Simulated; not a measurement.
# Te4Ni5, PBE +U: a self-consistent calculation at fixed positions

Program: an electronic-structure code (development build), plane waves with its own PAW datasets. The cell is a known structure type with other elements put in, at an estimated volume. It was generated, and needn't be a real material.

## Input

Lengths are in Å, energies in eV and positions fractional. Keys for the starting density, mixing and convergence are left out.

```yaml
crystal:
  lattice:
    - [0.0, 0.0, 3.67801269]
    - [5.1530459, -5.1530459, 1.83900635]
    - [5.1530459, 5.1530459, -1.83900635]
  atoms:
    - { symbol: Te, position: [0.28206, 0.76926, 0.33338] }
    - { symbol: Te, position: [0.05132, 0.66662, 0.76926] }
    - { symbol: Te, position: [0.71794, 0.23074, 0.66662] }
    - { symbol: Te, position: [0.94868, 0.33338, 0.23074] }
    - { symbol: Ni, position: [0.0, 0.0, 0.0], spin: 2.0 }
    - { symbol: Ni, position: [0.36773, 0.94112, 0.67658], spin: -2.0 }
    - { symbol: Ni, position: [0.30885, 0.32342, 0.94112], spin: 2.0 }
    - { symbol: Ni, position: [0.63227, 0.05888, 0.32342], spin: -2.0 }
    - { symbol: Ni, position: [0.69115, 0.67658, 0.05888], spin: 2.0 }
kpoints:
  mp_grid: { grid: [5, 3, 3], shift: [0.0, 0.5, 0.5] }
magnetization:
  spin_polarized: true
scf:
  occupations: { method: fermi_dirac }
  lower_state_search: "off"
hamiltonian:
  pseudopotentials: { kind: paw }
  xc: pbe
  hubbard:
    projectors: all-electron-ortho-atomic
    sites: [{ species: Ni, l: d, u_eff: 2.79 }]
basis:
  ecutwfc: 420
```

## Result

- Free energy: -57111.4321 eV per cell, -6345.7147 eV per atom (its zero depends on the PAW datasets)
- Energy extrapolated to zero smearing: -57111.3596 eV per cell
- Valence electrons: 154
- k-points at the start of the run: 23
- Spin: collinear
- Total spin moment of the cell: about 0.7 μB

Electrons near each atom are the smooth valence density's integral over a sphere (radii in Å: Te 1.40, Ni 1.38). The spheres may overlap, only waves up to 11 Å⁻¹ are summed, and the values aren't ionic charges. The spin moments are the program's own, from other spheres that don't overlap.

| Atom | Electrons | Spin moment, μB |
|---|---|---|
| Te 1 | 14.02 | -0.03 |
| Te 2 | 14.01 | 0.00 |
| Te 3 | 14.02 | -0.03 |
| Te 4 | 14.01 | 0.00 |
| Ni 5 | 17.09 | 0.89 |
| Ni 6 | 17.25 | -0.77 |
| Ni 7 | 17.24 | 0.75 |
| Ni 8 | 17.25 | -0.77 |
| Ni 9 | 17.24 | 0.75 |

Long-wave Fourier components of the smooth valence density, as its integral over the cell times exp(-iG·r), in electrons:

| h k l | d, Å | Re | Im |
|---|---|---|---|
| 0 0 1 | 7.287 | 22.7 | 0.00 |
| 0 1 0 | 7.287 | 22.7 | 0.00 |
| 0 1 1 | 5.153 | -13.8 | 0.00 |
| 0 1 -1 | 5.153 | -13.8 | 0.00 |
| 0 0 2 | 3.644 | -13.2 | 0.00 |
| 0 2 0 | 3.644 | -13.2 | 0.00 |
| 1 1 -1 | 3.464 | 0.12 | 0.00 |
| 1 0 0 | 3.464 | 0.12 | 0.00 |
| 1 0 -1 | 3.464 | 0.13 | 0.00 |
| 1 1 0 | 3.464 | 0.13 | 0.00 |
| 0 1 2 | 3.259 | 1.23 | 0.00 |
| 0 1 -2 | 3.259 | -6.33 | 0.00 |
| 0 2 1 | 3.259 | -6.38 | 0.00 |
| 0 2 -1 | 3.259 | 1.27 | 0.00 |

This state isn't known to be the ground state.
